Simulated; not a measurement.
# Ba2CuWO6, a composed functional: a self-consistent calculation at fixed positions

Program: an electronic-structure code (development build), plane waves with its own PAW datasets. The cell matches entry 1521256 of the Crystallography Open Database, at 1.014 times its volume per atom.

## Input

Lengths are in Å, energies in eV and positions fractional. Keys for the starting density, mixing and convergence are left out.

```yaml
crystal:
  lattice:
    - [-2.79527209, 2.79527209, 4.33859465]
    - [2.79527209, -2.79527209, 4.33859465]
    - [2.79527209, 2.79527209, -4.33859465]
  atoms:
    - { symbol: Ba, position: [0.75, 0.25, 0.5] }
    - { symbol: Ba, position: [0.25, 0.75, 0.5] }
    - { symbol: Cu, position: [0.0, 0.0, 0.0] }
    - { symbol: W, position: [0.5, 0.5, 0.0] }
    - { symbol: O, position: [0.238, 0.272, 0.51] }
    - { symbol: O, position: [0.272, 0.762, 0.034] }
    - { symbol: O, position: [0.762, 0.728, 0.49] }
    - { symbol: O, position: [0.728, 0.238, 0.966] }
    - { symbol: O, position: [0.28, 0.28, 0.0] }
    - { symbol: O, position: [0.72, 0.72, 0.0] }
kpoints:
  mp_grid: { grid: [4, 4, 5], shift: [0.0, 0.0, 0.5] }
magnetization:
  spin_polarized: false
scf:
  occupations: { method: cold, width: 0.0587 }
  lower_state_search: "off"
hamiltonian:
  pseudopotentials: { kind: paw }
  xc: { exchange: b88, correlation: none }
total_charge: -2
basis:
  ecutwfc: 420
```

## Result

- Free energy: -32020.0007 eV per cell, -3202.0001 eV per atom (its zero depends on the PAW datasets)
- Energy extrapolated to zero smearing: -32019.9999 eV per cell
- Valence electrons: 91
- k-points at the start of the run: 42
- Spin: not polarised

Electrons near each atom are the smooth valence density's integral over a sphere (radii in Å: Ba 1.40, Cu 1.40, W 1.40, O 0.95). The spheres may overlap, only waves up to 11 Å⁻¹ are summed, and the values aren't ionic charges.

| Atom | Electrons |
|---|---|
| Ba 1 | 7.52 |
| Ba 2 | 7.52 |
| Cu 3 | 19.03 |
| W 4 | 13.76 |
| O 5 | 5.81 |
| O 6 | 5.81 |
| O 7 | 5.81 |
| O 8 | 5.81 |
| O 9 | 5.81 |
| O 10 | 5.81 |

Long-wave Fourier components of the smooth valence density, as its integral over the cell times exp(-iG·r), in electrons:

| h k l | d, Å | Re | Im |
|---|---|---|---|
| 0 1 0 | 4.700 | 3.85 | 0.00 |
| 0 1 -1 | 4.700 | 3.85 | 0.00 |
| 1 0 0 | 4.700 | 3.85 | 0.00 |
| 1 0 -1 | 4.700 | 3.85 | 0.00 |
| 1 1 -1 | 4.339 | 26.4 | 0.00 |
| 0 0 1 | 3.953 | 25.3 | 0.00 |
| 1 -1 0 | 3.953 | 25.3 | 0.00 |
| 0 2 -1 | 2.922 | 19.5 | 0.00 |
| 1 1 0 | 2.922 | 19.5 | 0.00 |
| 1 1 -2 | 2.922 | 19.5 | 0.00 |
| 2 0 -1 | 2.922 | 19.5 | 0.00 |
| 1 -1 1 | 2.795 | 18.6 | 0.00 |
| 1 -1 -1 | 2.795 | 18.6 | 0.00 |
| 1 2 -2 | 2.569 | 11.4 | 0.00 |

This state isn't known to be the ground state.
